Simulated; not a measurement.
# CsHgCl3, PBE: a self-consistent calculation at fixed positions

Program: an electronic-structure code (development build), plane waves with its own PAW datasets. The cell is disordered. It was generated, and needn't be a real material.

## Input

Lengths are in Å, energies in eV and positions fractional. Keys for the starting density, mixing and convergence are left out.

```yaml
crystal:
  lattice:
    - [5.466078, -0.482659, -0.404929]
    - [1.257941, 4.684473, -4.061746]
    - [-0.473433, 1.484129, 5.600922]
  atoms:
    - { symbol: Cs, position: [0.865162, 0.824704, 0.999855] }
    - { symbol: Hg, position: [0.615893, 0.222305, 0.647537] }
    - { symbol: Cl, position: [0.272961, 0.171274, 0.928412] }
    - { symbol: Cl, position: [0.60418, 0.470263, 0.223324] }
    - { symbol: Cl, position: [0.093314, 0.479848, 0.371618] }
kpoints:
  mp_grid: { grid: [4, 3, 4], shift: [0.5, 0.5, 0.0] }
magnetization:
  spin_polarized: false
scf:
  occupations: { method: gaussian, width: 0.0584 }
  lower_state_search: "off"
hamiltonian:
  pseudopotentials: { kind: paw }
  xc: pbe
basis:
  ecutwfc: 420
```

## Result

- Free energy: -22725.0705 eV per cell, -4545.0141 eV per atom (its zero depends on the PAW datasets)
- Energy extrapolated to zero smearing: -22725.0662 eV per cell
- Valence electrons: 50
- k-points at the start of the run: 24
- Spin: not polarised

Electrons near each atom are the smooth valence density's integral over a sphere (radii in Å: Cs 1.40, Hg 1.40, Cl 1.28). The spheres may overlap, only waves up to 11 Å⁻¹ are summed, and the values aren't ionic charges.

| Atom | Electrons |
|---|---|
| Cs 1 | 6.68 |
| Hg 2 | 18.44 |
| Cl 3 | 6.09 |
| Cl 4 | 6.03 |
| Cl 5 | 6.04 |

Long-wave Fourier components of the smooth valence density, as its integral over the cell times exp(-iG·r), in electrons:

| h k l | d, Å | Re | Im |
|---|---|---|---|
| 0 1 0 | 5.625 | -2.82 | -18.3 |
| 1 0 0 | 5.382 | -9.20 | 10.5 |
| 0 0 1 | 5.174 | -2.15 | 6.40 |
| 0 1 -1 | 5.028 | -7.59 | -1.80 |
| 1 1 0 | 4.136 | 1.69 | 15.8 |
| 1 1 -1 | 4.125 | 3.26 | -10.1 |
| 1 0 -1 | 3.946 | 10.8 | 3.93 |
| 1 -1 0 | 3.681 | -4.26 | -13.0 |
| 1 0 1 | 3.546 | 0.63 | -12.3 |
| 1 -1 1 | 3.344 | 22.1 | -7.90 |
| 0 1 1 | 3.189 | 14.6 | 16.9 |
| 0 2 -1 | 3.087 | -4.88 | 18.3 |
| 1 2 -1 | 2.930 | -17.5 | -3.05 |
| 0 1 -2 | 2.861 | 13.6 | 7.44 |

This state isn't known to be the ground state.
